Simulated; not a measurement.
# Cl8Cs2Pd2, a composed functional: a self-consistent calculation at fixed positions

Program: an electronic-structure code (development build), plane waves with its own PAW datasets. The cell is a known structure type with other elements put in, then strained and with its atoms displaced. It was generated, and needn't be a real material.

## Input

Lengths are in Å, energies in eV and positions fractional. Keys for the starting density, mixing and convergence are left out.

```yaml
crystal:
  lattice:
    - [0.052087, 5.768382, -0.024276]
    - [1.29208, -2.897444, 5.850908]
    - [9.361135, 0.086135, 0.043848]
  atoms:
    - { symbol: Cl, position: [0.264193, 0.992801, 0.165504] }
    - { symbol: Cl, position: [0.782064, 0.974508, 0.339367] }
    - { symbol: Cl, position: [0.66333, 0.922217, 0.838432] }
    - { symbol: Cl, position: [0.298704, 0.065667, 0.627412] }
    - { symbol: Cs, position: [0.732474, 0.479585, 0.771856] }
    - { symbol: Cs, position: [0.294048, 0.517095, 0.247153] }
    - { symbol: Cl, position: [0.19036, 0.36516, 0.942098] }
    - { symbol: Cl, position: [0.298839, 0.590457, 0.586078] }
    - { symbol: Cl, position: [0.853642, 0.621475, 0.056344] }
    - { symbol: Cl, position: [0.716793, 0.421349, 0.429018] }
    - { symbol: Pd, position: [0.028651, 0.985648, 0.024572] }
    - { symbol: Pd, position: [0.467344, 0.014818, 0.477438] }
kpoints:
  mp_grid: { grid: [4, 3, 2], shift: [0.5, 0.0, 0.5] }
magnetization:
  spin_polarized: false
scf:
  occupations: { method: methfessel_paxton, width: 0.0236 }
  lower_state_search: "off"
hamiltonian:
  pseudopotentials: { kind: paw }
  xc: { exchange: { b88: 0.39, slater: 0.61 }, correlation: lda }
basis:
  ecutwfc: 420
```

## Result

- Free energy: -33587.3733 eV per cell, -2798.9478 eV per atom (its zero depends on the PAW datasets)
- Energy extrapolated to zero smearing: -33587.3737 eV per cell
- Valence electrons: 110
- k-points at the start of the run: 12
- Spin: not polarised

Electrons near each atom are the smooth valence density's integral over a sphere (radii in Å: Cl 1.28, Cs 1.40, Pd 1.40). The spheres may overlap, only waves up to 11 Å⁻¹ are summed, and the values aren't ionic charges.

| Atom | Electrons |
|---|---|
| Cl 1 | 6.71 |
| Cl 2 | 6.17 |
| Cl 3 | 6.10 |
| Cl 4 | 6.79 |
| Cs 5 | 6.74 |
| Cs 6 | 6.73 |
| Cl 7 | 6.26 |
| Cl 8 | 6.13 |
| Cl 9 | 6.35 |
| Cl 10 | 6.17 |
| Pd 11 | 17.98 |
| Pd 12 | 17.81 |

Long-wave Fourier components of the smooth valence density, as its integral over the cell times exp(-iG·r), in electrons:

| h k l | d, Å | Re | Im |
|---|---|---|---|
| 0 0 1 | 9.120 | 0.64 | -5.36 |
| 0 1 0 | 5.832 | 22.2 | 1.50 |
| 0 1 1 | 5.508 | 1.19 | -1.49 |
| 1 -1 0 | 5.188 | 2.65 | -9.20 |
| 1 0 0 | 5.152 | -3.59 | -6.72 |
| 1 0 1 | 4.729 | 30.5 | -3.61 |
| 1 -1 -1 | 4.678 | 31.0 | 2.04 |
| 0 0 2 | 4.560 | 23.6 | 0.15 |
| 0 1 -1 | 4.478 | -2.19 | 10.3 |
| 1 -1 1 | 4.358 | 30.4 | -0.89 |
| 1 0 -1 | 4.277 | 36.5 | 4.26 |
| 0 1 2 | 4.063 | 24.9 | -3.20 |
| 1 0 2 | 3.632 | -14.0 | -13.2 |
| 1 -1 -2 | 3.574 | 12.2 | -4.53 |

This state isn't known to be the ground state.
